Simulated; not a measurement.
# Cs2Hg2F5Cd, PBE: a self-consistent calculation at fixed positions

Program: an electronic-structure code (development build), plane waves with its own PAW datasets. The cell is a crystal's, with a point defect. It was generated, and needn't be a real material.

## Input

Lengths are in Å, energies in eV and positions fractional. Keys for the starting density, mixing and convergence are left out.

```yaml
crystal:
  lattice:
    - [8.740439, -0.143965, 0.181105]
    - [-0.071982, 4.655904, 0.034103]
    - [0.090552, 0.034103, 4.709245]
  atoms:
    - { symbol: Cs, position: [0.995918, 0.993643, 0.023133] }
    - { symbol: Cs, position: [0.516625, 0.992953, 0.003684] }
    - { symbol: Hg, position: [0.254839, 0.510104, 0.516819] }
    - { symbol: Hg, position: [0.753926, 0.493578, 0.480156] }
    - { symbol: F, position: [0.004914, 0.494426, 0.481171] }
    - { symbol: F, position: [0.492493, 0.506069, 0.484416] }
    - { symbol: F, position: [0.22509, 0.038328, 0.522269] }
    - { symbol: Cd, position: [0.759491, 0.999005, 0.509434] }
    - { symbol: F, position: [0.264409, 0.485958, 0.995318] }
    - { symbol: F, position: [0.753966, 0.527712, 0.993016] }
kpoints:
  mp_grid: { grid: [2, 4, 4], shift: [0.5, 0.0, 0.0] }
magnetization:
  spin_polarized: false
scf:
  occupations: { method: cold, width: 0.0232 }
  lower_state_search: "off"
hamiltonian:
  pseudopotentials: { kind: paw }
  xc: pbe
basis:
  ecutwfc: 420
```

## Result

- Free energy: -51263.3824 eV per cell, -5126.3382 eV per atom (its zero depends on the PAW datasets)
- Energy extrapolated to zero smearing: -51263.3821 eV per cell
- Valence electrons: 113
- k-points at the start of the run: 16
- Spin: not polarised

Electrons near each atom are the smooth valence density's integral over a sphere (radii in Å: Cs 1.40, Hg 1.40, F 0.96, Cd 1.40). The spheres may overlap, only waves up to 11 Å⁻¹ are summed, and the values aren't ionic charges.

| Atom | Electrons |
|---|---|
| Cs 1 | 6.71 |
| Cs 2 | 6.71 |
| Hg 3 | 18.55 |
| Hg 4 | 19.03 |
| F 5 | 6.69 |
| F 6 | 6.70 |
| F 7 | 6.67 |
| Cd 8 | 19.26 |
| F 9 | 6.66 |
| F 10 | 6.66 |

Long-wave Fourier components of the smooth valence density, as its integral over the cell times exp(-iG·r), in electrons:

| h k l | d, Å | Re | Im |
|---|---|---|---|
| 1 0 0 | 8.732 | 1.69 | 12.6 |
| 0 0 1 | 4.706 | -44.1 | -0.28 |
| 0 1 0 | 4.654 | -24.0 | -0.04 |
| 2 0 0 | 4.366 | -43.5 | 2.54 |
| 1 0 1 | 4.214 | 1.07 | -9.44 |
| 1 -1 0 | 4.163 | 4.07 | 11.6 |
| 1 0 -1 | 4.075 | -5.54 | -8.03 |
| 1 1 0 | 4.053 | 0.80 | 10.2 |
| 0 1 1 | 3.335 | 14.1 | 3.84 |
| 0 1 -1 | 3.284 | 13.7 | -0.37 |
| 2 0 1 | 3.267 | 30.3 | -4.35 |
| 2 -1 0 | 3.237 | 14.2 | -4.24 |
| 2 0 -1 | 3.138 | 28.8 | 2.79 |
| 2 1 0 | 3.134 | 12.7 | -2.76 |

This state isn't known to be the ground state.
